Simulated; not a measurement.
# O8Br2B4Pr2, PBE: a self-consistent calculation at fixed positions

Program: an electronic-structure code (development build), plane waves with its own PAW datasets. The cell is a known structure type with other elements put in, then strained and with its atoms displaced. It was generated, and needn't be a real material.

## Input

Lengths are in Å, energies in eV and positions fractional. Keys for the starting density, mixing and convergence are left out.

```yaml
crystal:
  lattice:
    - [4.333365, -0.004448, -0.002093]
    - [2.082534, 6.402013, -0.013883]
    - [0.115073, 1.105384, 8.238707]
  atoms:
    - { symbol: O, position: [0.512705, 0.643109, 0.193657] }
    - { symbol: O, position: [0.495535, 0.393048, 0.821684] }
    - { symbol: Br, position: [0.865609, 0.796153, 0.470704] }
    - { symbol: Br, position: [0.157968, 0.195445, 0.548355] }
    - { symbol: B, position: [0.821692, 0.647517, 0.147464] }
    - { symbol: B, position: [0.168438, 0.336609, 0.852791] }
    - { symbol: O, position: [0.116845, 0.474823, 0.1872] }
    - { symbol: O, position: [0.923656, 0.529001, 0.832048] }
    - { symbol: O, position: [0.682236, 0.22327, 0.219135] }
    - { symbol: O, position: [0.335879, 0.792279, 0.767072] }
    - { symbol: O, position: [0.826244, 0.839643, 0.087723] }
    - { symbol: O, position: [0.13268, 0.160156, 0.923444] }
    - { symbol: B, position: [0.405977, 0.445725, 0.192433] }
    - { symbol: B, position: [0.55431, 0.580364, 0.790788] }
    - { symbol: Pr, position: [0.176704, 0.025507, 0.254167] }
    - { symbol: Pr, position: [0.820729, 0.944856, 0.795867] }
kpoints:
  mp_grid: { grid: [5, 3, 3], shift: [0.0, 0.5, 0.5] }
magnetization:
  spin_polarized: false
scf:
  occupations: { method: fermi_dirac }
  lower_state_search: "off"
hamiltonian:
  pseudopotentials: { kind: paw }
  xc: pbe
basis:
  ecutwfc: 420
```

## Result

- Free energy: -24614.6435 eV per cell, -1538.4152 eV per atom (its zero depends on the PAW datasets)
- Energy extrapolated to zero smearing: -24614.1077 eV per cell
- Valence electrons: 100
- k-points at the start of the run: 23
- Spin: not polarised

Electrons near each atom are the smooth valence density's integral over a sphere (radii in Å: O 0.95, Br 1.40, B 1.15, Pr 1.40). The spheres may overlap, only waves up to 11 Å⁻¹ are summed, and the values aren't ionic charges.

| Atom | Electrons |
|---|---|
| O 1 | 5.92 |
| O 2 | 5.92 |
| Br 3 | 6.18 |
| Br 4 | 6.16 |
| B 5 | 5.13 |
| B 6 | 4.88 |
| O 7 | 6.15 |
| O 8 | 5.92 |
| O 9 | 5.70 |
| O 10 | 5.82 |
| O 11 | 5.89 |
| O 12 | 5.88 |
| B 13 | 4.91 |
| B 14 | 4.52 |
| Pr 15 | 10.39 |
| Pr 16 | 10.36 |

Long-wave Fourier components of the smooth valence density, as its integral over the cell times exp(-iG·r), in electrons:

| h k l | d, Å | Re | Im |
|---|---|---|---|
| 0 0 1 | 8.241 | 16.9 | -0.44 |
| 0 1 0 | 6.349 | 6.16 | 3.03 |
| 0 1 1 | 5.382 | -7.47 | -0.22 |
| 0 1 -1 | 4.738 | -3.92 | 0.52 |
| 1 0 0 | 4.121 | 10.1 | -0.39 |
| 0 0 2 | 4.120 | -28.4 | 3.79 |
| 1 1 0 | 4.080 | -1.54 | -0.65 |
| 1 1 1 | 3.742 | -2.57 | 0.64 |
| 1 0 -1 | 3.728 | 2.06 | 2.74 |
| 0 1 2 | 3.684 | 8.71 | -0.24 |
| 1 0 1 | 3.645 | -1.53 | 3.23 |
| 1 1 -1 | 3.577 | 1.70 | 2.69 |
| 0 1 -2 | 3.267 | -1.20 | -3.83 |
| 0 2 0 | 3.175 | 2.14 | 2.01 |

This state isn't known to be the ground state.
